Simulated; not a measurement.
# F4Ba4O4Pd2, r2SCAN: a self-consistent calculation at fixed positions

Program: an electronic-structure code (development build), plane waves with its own PAW datasets. The cell is a slab in vacuum. It was generated, and needn't be a real material.

## Input

Lengths are in Å, energies in eV and positions fractional. Keys for the starting density, mixing and convergence are left out.

```yaml
crystal:
  lattice:
    - [4.156552, 0.0, 0.0]
    - [-0.129392, -4.239985, 0.0]
    - [0.0, 0.0, 29.89241181]
  atoms:
    - { symbol: F, position: [0.353059, 0.795322, 0.28607084] }
    - { symbol: F, position: [0.804081, 0.212297, 0.53158611] }
    - { symbol: F, position: [0.778291, 0.307604, 0.2843531] }
    - { symbol: F, position: [0.303002, 0.72712, 0.53897548] }
    - { symbol: Ba, position: [0.820392, 0.742126, 0.46593162] }
    - { symbol: Ba, position: [0.325963, 0.202488, 0.7156469] }
    - { symbol: Ba, position: [0.802848, 0.775083, 0.34036072] }
    - { symbol: Ba, position: [0.295538, 0.230955, 0.5873821] }
    - { symbol: O, position: [0.279687, 0.738635, 0.40326061] }
    - { symbol: O, position: [0.808268, 0.188298, 0.65522272] }
    - { symbol: O, position: [0.716417, 0.291219, 0.40955322] }
    - { symbol: O, position: [0.249192, 0.712556, 0.65472151] }
    - { symbol: Pd, position: [0.252898, 0.285795, 0.40661978] }
    - { symbol: Pd, position: [0.796708, 0.697396, 0.65398487] }
kpoints:
  mp_grid: { grid: [4, 4, 1], shift: [0.0, 0.5, 0.0] }
magnetization:
  spin_polarized: false
scf:
  occupations: { method: fermi_dirac }
  lower_state_search: "off"
hamiltonian:
  pseudopotentials: { kind: paw }
  xc: r2scan
efield:
  axis: 3
  dipole_correction: true
basis:
  ecutwfc: 500
```

## Result

- Free energy: -43351.5228 eV per cell, -3096.5373 eV per atom (its zero depends on the PAW datasets)
- Energy extrapolated to zero smearing: -43351.3789 eV per cell
- Valence electrons: 128
- k-points at the start of the run: 8
- Spin: not polarised

Electrons near each atom are the smooth valence density's integral over a sphere (radii in Å: F 0.96, Ba 1.40, O 0.95, Pd 1.40). The spheres may overlap, only waves up to 11 Å⁻¹ are summed, and the values aren't ionic charges.

| Atom | Electrons |
|---|---|
| F 1 | 6.56 |
| F 2 | 6.71 |
| F 3 | 6.54 |
| F 4 | 6.72 |
| Ba 5 | 7.36 |
| Ba 6 | 7.34 |
| Ba 7 | 7.37 |
| Ba 8 | 7.37 |
| O 9 | 5.67 |
| O 10 | 5.63 |
| O 11 | 5.66 |
| O 12 | 5.68 |
| Pd 13 | 17.49 |
| Pd 14 | 17.49 |

Long-wave Fourier components of the smooth valence density, as the integral over the cell of the density times exp(-iG·r), in electrons:

| h k l | d, Å | Re | Im |
|---|---|---|---|
| 0 0 1 | 29.892 | -83.9 | 1.83 |
| 0 0 2 | 14.946 | 1.04 | -0.40 |
| 0 0 3 | 9.964 | 39.0 | -6.79 |
| 0 0 4 | 7.473 | -22.8 | 17.6 |
| 0 0 5 | 5.979 | -0.36 | -20.1 |
| 0 0 6 | 4.982 | -0.78 | 1.03 |
| 0 0 7 | 4.270 | 9.93 | 32.4 |
| 0 1 0 | 4.240 | -5.74 | 0.62 |
| 0 1 1 | 4.198 | -0.41 | 2.30 |
| 0 1 -1 | 4.198 | 9.68 | -0.28 |
| 1 0 0 | 4.155 | 1.12 | 0.32 |
| 1 0 1 | 4.115 | -6.91 | 5.36 |
| 1 0 -1 | 4.115 | 2.39 | -1.75 |
| 0 1 2 | 4.079 | 9.95 | -7.55 |

This state isn't known to be the ground state.
